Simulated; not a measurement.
# ErKS2, PBE: a self-consistent calculation at fixed positions

Program: an electronic-structure code (development build), plane waves with its own PAW datasets. The cell is a crystal's, with a point defect. It was generated, and needn't be a real material.

## Input

Lengths are in Å, energies in eV and positions fractional. Keys for the starting density, mixing and convergence are left out.

```yaml
crystal:
  lattice:
    - [4.023253, 0.000508, -0.001602]
    - [-2.011187, 3.482937, 0.001354]
    - [-0.0032, -2.320967, 7.29368]
  atoms:
    - { symbol: Er, position: [0.504299, 0.000449, 0.493431] }
    - { symbol: K, position: [0.011795, 0.997607, 0.999044] }
    - { symbol: S, position: [0.234146, 0.472692, 0.69766] }
    - { symbol: S, position: [0.751219, 0.520126, 0.298432] }
kpoints:
  mp_grid: { grid: [5, 5, 3], shift: [0.0, 0.0, 0.0] }
magnetization:
  spin_polarized: false
scf:
  occupations: { method: fermi_dirac }
  lower_state_search: "off"
hamiltonian:
  pseudopotentials: { kind: paw }
  xc: pbe
basis:
  ecutwfc: 420
```

## Result

- Free energy: -15434.7026 eV per cell, -3858.6757 eV per atom (its zero depends on the PAW datasets)
- Energy extrapolated to zero smearing: -15434.4187 eV per cell
- Valence electrons: 43
- k-points at the start of the run: 38
- Spin: not polarised

Electrons near each atom are the smooth valence density's integral over a sphere (radii in Å: Er 1.40, K 1.40, S 1.32). The spheres may overlap, only waves up to 11 Å⁻¹ are summed, and the values aren't ionic charges.

| Atom | Electrons |
|---|---|
| Er 1 | 19.96 |
| K 2 | 7.86 |
| S 3 | 5.34 |
| S 4 | 5.38 |

Long-wave Fourier components of the smooth valence density, as its integral over the cell times exp(-iG·r), in electrons:

| h k l | d, Å | Re | Im |
|---|---|---|---|
| 0 0 1 | 7.294 | -15.5 | -0.81 |
| 0 0 2 | 3.647 | 16.2 | 1.27 |
| 1 -1 0 | 3.441 | -9.39 | -0.12 |
| 1 0 0 | 3.441 | -9.67 | 0.03 |
| 0 1 -1 | 3.440 | -8.87 | 0.75 |
| 1 0 -1 | 3.321 | 14.8 | -1.71 |
| 0 1 0 | 3.319 | 14.7 | -0.10 |
| 1 -1 1 | 3.319 | 14.7 | -0.42 |
| 1 -1 -1 | 2.939 | 24.0 | -1.35 |
| 1 0 1 | 2.938 | 24.1 | 0.15 |
| 0 1 -2 | 2.938 | 23.8 | -1.21 |
| 1 0 -2 | 2.727 | -6.49 | 1.15 |
| 0 1 1 | 2.726 | -6.99 | -0.35 |
| 1 -1 2 | 2.724 | -6.70 | -1.03 |

This state isn't known to be the ground state.
